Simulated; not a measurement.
# S4Co2Na2, r2SCAN +U: a self-consistent calculation at fixed positions

Program: an electronic-structure code (development build), plane waves with its own PAW datasets. The cell is a known structure type with other elements put in, at an estimated volume. It was generated, and needn't be a real material.

## Input

Lengths are in Å, energies in eV and positions fractional. Keys for the starting density, mixing and convergence are left out.

```yaml
crystal:
  lattice:
    - [1.65016629, 2.85816947, 0.0]
    - [-1.65016629, 2.85816947, 0.0]
    - [0.0, 0.0, 14.23672594]
  atoms:
    - { symbol: S, position: [0.3333, 0.3334, 0.142] }
    - { symbol: S, position: [0.6666, 0.6667, 0.642] }
    - { symbol: S, position: [0.3333, 0.3334, 0.358] }
    - { symbol: S, position: [0.6667, 0.6667, 0.858] }
    - { symbol: Co, position: [0.0, 0.0, 0.25] }
    - { symbol: Co, position: [0.0, 0.0, 0.75] }
    - { symbol: Na, position: [0.0, 0.0, 0.0] }
    - { symbol: Na, position: [0.0, 0.0, 0.5] }
kpoints:
  mp_grid: { grid: [6, 6, 2], shift: [0.0, 0.0, 0.0] }
magnetization:
  spin_polarized: false
scf:
  occupations: { method: fermi_dirac }
  lower_state_search: "off"
hamiltonian:
  pseudopotentials: { kind: paw }
  xc: r2scan
  hubbard:
    projectors: all-electron-ortho-atomic
    sites: [{ species: Co, l: d, u_eff: 1.51 }]
basis:
  ecutwfc: 500
```

## Result

- Free energy: -16864.1576 eV per cell, -2108.0197 eV per atom (its zero depends on the PAW datasets)
- Energy extrapolated to zero smearing: -16864.0623 eV per cell
- Valence electrons: 76
- k-points at the start of the run: 26
- Spin: not polarised

Electrons near each atom are the smooth valence density's integral over a sphere (radii in Å: S 1.32, Co 1.39, Na 1.40). The spheres may overlap, only waves up to 11 Å⁻¹ are summed, and the values aren't ionic charges.

| Atom | Electrons |
|---|---|
| S 1 | 5.31 |
| S 2 | 5.31 |
| S 3 | 5.31 |
| S 4 | 5.31 |
| Co 5 | 16.49 |
| Co 6 | 16.49 |
| Na 7 | 8.41 |
| Na 8 | 8.41 |

Eigenvalues of the Hubbard occupation matrices (for one spin):

- Co 5 3d: 0.50 0.50 0.94 0.94 0.99
- Co 6 3d: 0.50 0.50 0.94 0.94 0.99

Long-wave Fourier components of the smooth valence density, as its integral over the cell times exp(-iG·r), in electrons:

| h k l | d, Å | Re | Im |
|---|---|---|---|
| 0 0 2 | 7.118 | -19.7 | 0.00 |
| 0 0 4 | 3.559 | 28.9 | 0.00 |
| 0 1 0 | 2.858 | 32.7 | 0.00 |
| 1 0 0 | 2.858 | 32.7 | 0.00 |
| 1 1 0 | 2.858 | 32.7 | 0.00 |
| 0 1 1 | 2.802 | -6.17 | 0.00 |
| 0 1 -1 | 2.802 | 6.17 | 0.00 |
| 1 1 1 | 2.802 | 6.17 | 0.00 |
| 1 1 -1 | 2.802 | -6.17 | 0.00 |
| 1 0 1 | 2.802 | -6.17 | 0.00 |
| 1 0 -1 | 2.802 | 6.17 | 0.00 |
| 0 1 2 | 2.652 | -9.96 | 0.00 |
| 0 1 -2 | 2.652 | -9.96 | 0.00 |
| 1 1 2 | 2.652 | -9.96 | 0.00 |

This state isn't known to be the ground state.
